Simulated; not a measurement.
# PbCl, r2SCAN with spin-orbit coupling: a self-consistent calculation at fixed positions

Program: an electronic-structure code (development build), plane waves with its own PAW datasets. The cell is a known structure type with other elements put in, then strained and with its atoms displaced. It was generated, and needn't be a real material.

## Input

Lengths are in Å, energies in eV and positions fractional. Keys for the starting density, mixing and convergence are left out.

```yaml
crystal:
  lattice:
    - [0.06625, 3.17937, 3.212178]
    - [3.290408, 0.023585, 3.254843]
    - [3.344822, 3.276449, -0.03083]
  atoms:
    - { symbol: Pb, position: [0.991659, 0.004782, 0.027667] }
    - { symbol: Cl, position: [0.438724, 0.503923, 0.491939] }
kpoints:
  mp_grid: { grid: [5, 5, 5], shift: [0.5, 0.5, 0.0] }
magnetization:
  noncollinear: true
  spin_orbit: true
scf:
  occupations: { method: fermi_dirac }
hamiltonian:
  pseudopotentials: { kind: paw_fr }
  xc: r2scan
basis:
  ecutwfc: 500
```

## Result

- Free energy: -12971.7102 eV per cell, -6485.8551 eV per atom (its zero depends on the PAW datasets)
- Energy extrapolated to zero smearing: -12971.6836 eV per cell
- Valence electrons: 21
- k-points at the start of the run: 63
- Spin: spinor wavefunctions, with every site's spin moment under 0.01 μB

Electrons near each atom are the smooth valence density's integral over a sphere (radii in Å: Pb 1.40, Cl 1.28). The spheres may overlap, only waves up to 11 Å⁻¹ are summed, and the values aren't ionic charges.

| Atom | Electrons |
|---|---|
| Pb 1 | 11.84 |
| Cl 2 | 6.15 |

Long-wave Fourier components of the smooth valence density, as its integral over the cell times exp(-iG·r), in electrons:

| h k l | d, Å | Re | Im |
|---|---|---|---|
| 0 0 1 | 3.822 | 4.43 | -1.81 |
| 1 1 1 | 3.773 | 4.79 | -3.18 |
| 0 1 0 | 3.738 | 4.50 | -0.16 |
| 1 0 0 | 3.672 | 4.76 | -1.20 |
| 0 1 1 | 3.283 | 11.9 | -1.53 |
| 1 1 0 | 3.248 | 11.7 | 1.57 |
| 1 0 1 | 3.214 | 11.4 | 0.69 |
| 1 1 2 | 2.340 | 7.20 | -0.79 |
| 1 2 1 | 2.314 | 7.32 | -0.18 |
| 0 1 -1 | 2.311 | 7.51 | 0.61 |
| 1 0 -1 | 2.304 | 7.26 | 1.91 |
| 2 1 1 | 2.259 | 6.61 | 0.91 |
| 1 -1 0 | 2.255 | 7.04 | 1.23 |
| 0 1 2 | 1.996 | 2.67 | -1.69 |

This state isn't known to be the ground state.
